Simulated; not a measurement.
# Cd3I6, PBE: a self-consistent calculation at fixed positions

Program: an electronic-structure code (development build), plane waves with its own PAW datasets. The cell is a known structure type with other elements put in, then strained and with its atoms displaced. It was generated, and needn't be a real material.

## Input

Lengths are in Å, energies in eV and positions fractional. Keys for the starting density, mixing and convergence are left out.

```yaml
crystal:
  lattice:
    - [4.543519, 0.089242, -0.034541]
    - [-2.194473, 3.789454, -0.074372]
    - [-0.158699, -0.486185, 19.596198]
  atoms:
    - { symbol: Cd, position: [0.041761, 0.02485, 0.990561] }
    - { symbol: Cd, position: [0.996348, 0.98783, 0.332153] }
    - { symbol: Cd, position: [0.623295, 0.284714, 0.666636] }
    - { symbol: I, position: [0.000831, 0.966113, 0.580208] }
    - { symbol: I, position: [0.354044, 0.666184, 0.095888] }
    - { symbol: I, position: [0.646471, 0.320897, 0.911451] }
    - { symbol: I, position: [0.336591, 0.674836, 0.75249] }
    - { symbol: I, position: [0.674943, 0.323559, 0.247288] }
    - { symbol: I, position: [0.325407, 0.662256, 0.427257] }
kpoints:
  mp_grid: { grid: [5, 5, 1], shift: [0.5, 0.0, 0.0] }
magnetization:
  spin_polarized: false
scf:
  occupations: { method: fermi_dirac }
  lower_state_search: "off"
hamiltonian:
  pseudopotentials: { kind: paw }
  xc: pbe
basis:
  ecutwfc: 420
```

## Result

- Free energy: -69845.4432 eV per cell, -7760.6048 eV per atom (its zero depends on the PAW datasets)
- Energy extrapolated to zero smearing: -69845.4431 eV per cell
- Valence electrons: 162
- k-points at the start of the run: 13
- Spin: not polarised

Electrons near each atom are the smooth valence density's integral over a sphere (radii in Å: Cd 1.40, I 1.40). The spheres may overlap, only waves up to 11 Å⁻¹ are summed, and the values aren't ionic charges.

| Atom | Electrons |
|---|---|
| Cd 1 | 18.47 |
| Cd 2 | 18.47 |
| Cd 3 | 18.50 |
| I 4 | 15.06 |
| I 5 | 15.03 |
| I 6 | 15.07 |
| I 7 | 15.07 |
| I 8 | 15.05 |
| I 9 | 15.05 |

Long-wave Fourier components of the smooth valence density, as its integral over the cell times exp(-iG·r), in electrons:

| h k l | d, Å | Re | Im |
|---|---|---|---|
| 0 0 1 | 19.578 | -1.05 | 1.12 |
| 0 0 2 | 9.789 | -1.23 | 0.56 |
| 0 0 3 | 6.526 | 43.5 | 4.07 |
| 0 0 4 | 4.894 | -0.68 | 6.31 |
| 1 0 0 | 3.974 | -0.80 | -3.42 |
| 1 0 -1 | 3.924 | -2.71 | 14.8 |
| 0 0 5 | 3.916 | -4.80 | 4.78 |
| 1 0 1 | 3.867 | -8.35 | -13.7 |
| 1 -1 0 | 3.840 | 4.27 | -6.73 |
| 0 1 0 | 3.828 | 10.3 | -3.82 |
| 0 1 -1 | 3.792 | -12.5 | -1.44 |
| 1 -1 1 | 3.777 | 6.78 | -11.9 |
| 1 -1 -1 | 3.760 | -10.1 | 8.77 |
| 1 0 -2 | 3.732 | 20.0 | -25.4 |

This state isn't known to be the ground state.
